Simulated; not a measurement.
# Ce2Pt4, r2SCAN: a self-consistent calculation at fixed positions

Program: an electronic-structure code (development build), plane waves with its own PAW datasets. The cell is a known structure type with other elements put in, at an estimated volume. It was generated, and needn't be a real material.

## Input

Lengths are in Å, energies in eV and positions fractional. Keys for the starting density, mixing and convergence are left out.

```yaml
crystal:
  lattice:
    - [0.0, 3.885128, 3.885128]
    - [3.885128, 0.0, 3.885128]
    - [3.885128, 3.885128, 0.0]
  atoms:
    - { symbol: Ce, position: [0.0, 0.0, 0.0] }
    - { symbol: Ce, position: [0.25, 0.25, 0.25] }
    - { symbol: Pt, position: [0.625, 0.625, 0.625] }
    - { symbol: Pt, position: [0.125, 0.625, 0.625] }
    - { symbol: Pt, position: [0.625, 0.625, 0.125] }
    - { symbol: Pt, position: [0.625, 0.125, 0.625] }
kpoints:
  mp_grid: { grid: [4, 4, 4], shift: [0.0, 0.0, 0.0] }
magnetization:
  spin_polarized: false
scf:
  occupations: { method: fermi_dirac }
  lower_state_search: "off"
hamiltonian:
  pseudopotentials: { kind: paw }
  xc: r2scan
basis:
  ecutwfc: 500
```

## Result

- Free energy: -63332.9927 eV per cell, -10555.4988 eV per atom (its zero depends on the PAW datasets)
- Energy extrapolated to zero smearing: -63332.7815 eV per cell
- Valence electrons: 96
- k-points at the start of the run: 8
- Spin: not polarised

Electrons near each atom are the smooth valence density's integral over a sphere (radii in Å: Ce 1.40, Pt 1.40). The spheres may overlap, only waves up to 11 Å⁻¹ are summed, and the values aren't ionic charges.

| Atom | Electrons |
|---|---|
| Ce 1 | 9.34 |
| Ce 2 | 9.34 |
| Pt 3 | 17.10 |
| Pt 4 | 17.10 |
| Pt 5 | 17.10 |
| Pt 6 | 17.10 |

Long-wave Fourier components of the smooth valence density, as its integral over the cell times exp(-iG·r), in electrons:

| h k l | d, Å | Re | Im |
|---|---|---|---|
| 0 0 1 | 4.486 | -12.7 | 12.7 |
| 0 1 0 | 4.486 | -12.7 | 12.7 |
| 1 0 0 | 4.486 | -12.7 | 12.7 |
| 1 1 1 | 4.486 | -12.7 | -12.7 |
| 0 1 -1 | 2.747 | 7.52 | 0.00 |
| 1 0 -1 | 2.747 | 7.52 | 0.00 |
| 1 1 2 | 2.747 | 7.52 | 0.00 |
| 1 -1 0 | 2.747 | 7.52 | 0.00 |
| 1 2 1 | 2.747 | 7.52 | 0.00 |
| 2 1 1 | 2.747 | 7.52 | 0.00 |
| 0 1 2 | 2.343 | 14.2 | 14.2 |
| 0 2 1 | 2.343 | 14.2 | 14.2 |
| 1 0 2 | 2.343 | 14.2 | 14.2 |
| 1 2 2 | 2.343 | 14.2 | -14.2 |

This state isn't known to be the ground state.
